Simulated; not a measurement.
# Ge4Ti4Gd4, r2SCAN: a self-consistent calculation at fixed positions

Program: an electronic-structure code (development build), plane waves with its own PAW datasets. The cell matches entry 1522056 of the Crystallography Open Database, at 0.998 times its volume per atom.

## Input

Lengths are in Å, energies in eV and positions fractional. Keys for the starting density, mixing and convergence are left out.

```yaml
crystal:
  lattice:
    - [0.0, 4.0618058, 0.0]
    - [2.0309029, -2.0309029, 7.72092828]
    - [-4.0618058, 0.0, 15.44185656]
  atoms:
    - { symbol: Ge, position: [0.0634, 0.1268, 0.0634] }
    - { symbol: Ge, position: [0.5634, 0.1268, 0.5634] }
    - { symbol: Ge, position: [0.4366, 0.8732, 0.4366] }
    - { symbol: Ge, position: [0.9366, 0.8732, 0.9366] }
    - { symbol: Ti, position: [0.0, 0.0, 0.5] }
    - { symbol: Ti, position: [0.5, 0.0, 0.0] }
    - { symbol: Ti, position: [0.25, 0.5, 0.75] }
    - { symbol: Ti, position: [0.75, 0.5, 0.25] }
    - { symbol: Gd, position: [0.16255, 0.3251, 0.16255] }
    - { symbol: Gd, position: [0.66255, 0.3251, 0.66255] }
    - { symbol: Gd, position: [0.33745, 0.6749, 0.33745] }
    - { symbol: Gd, position: [0.83745, 0.6749, 0.83745] }
kpoints:
  mp_grid: { grid: [5, 5, 3], shift: [0.0, 0.0, 0.0] }
magnetization:
  spin_polarized: true
scf:
  occupations: { method: cold, width: 0.0464 }
hamiltonian:
  pseudopotentials: { kind: paw }
  xc: r2scan
basis:
  ecutwfc: 500
```

## Result

- Free energy: -64623.5425 eV per cell, -5385.2952 eV per atom (its zero depends on the PAW datasets)
- Energy extrapolated to zero smearing: -64623.5431 eV per cell
- Valence electrons: 176
- k-points at the start of the run: 38 (the crystal's symmetry wasn't imposed)
- Spin: collinear
- Total spin moment of the cell: about 36.5 μB

Electrons near each atom are the smooth valence density's integral over a sphere (radii in Å: Ge 1.40, Ti 1.40, Gd 1.40). The spheres may overlap, only waves up to 11 Å⁻¹ are summed, and the values aren't ionic charges. The spin moments are the program's own, from other spheres that don't overlap.

| Atom | Electrons | Spin moment, μB |
|---|---|---|
| Ge 1 | 13.21 | -0.13 |
| Ge 2 | 13.21 | -0.13 |
| Ge 3 | 13.21 | -0.13 |
| Ge 4 | 13.21 | -0.13 |
| Ti 5 | 10.75 | 1.09 |
| Ti 6 | 10.75 | 1.09 |
| Ti 7 | 10.75 | 1.08 |
| Ti 8 | 10.75 | 1.08 |
| Gd 9 | 15.70 | 7.28 |
| Gd 10 | 15.70 | 7.28 |
| Gd 11 | 15.70 | 7.28 |
| Gd 12 | 15.70 | 7.28 |

Long-wave Fourier components of the smooth valence density, as its integral over the cell times exp(-iG·r), in electrons:

| h k l | d, Å | Re | Im |
|---|---|---|---|
| 0 1 2 | 7.721 | 4.57 | 0.00 |
| 0 0 2 | 3.928 | 8.06 | 0.00 |
| 0 1 0 | 3.928 | 8.06 | 0.00 |
| 1 0 1 | 3.928 | 8.06 | 0.00 |
| 1 -1 -1 | 3.928 | 8.06 | 0.00 |
| 0 2 4 | 3.861 | -25.4 | 0.00 |
| 0 1 4 | 3.189 | 13.5 | 0.00 |
| 1 1 3 | 3.189 | 13.5 | 0.00 |
| 1 -2 -3 | 3.189 | 13.5 | 0.00 |
| 0 2 2 | 3.189 | 13.5 | 0.00 |
| 1 0 -1 | 2.872 | 50.0 | 0.00 |
| 1 -1 1 | 2.872 | 50.0 | 0.00 |
| 1 0 3 | 2.692 | -49.2 | 0.00 |
| 1 1 1 | 2.692 | -49.2 | 0.00 |

This state isn't known to be the ground state.
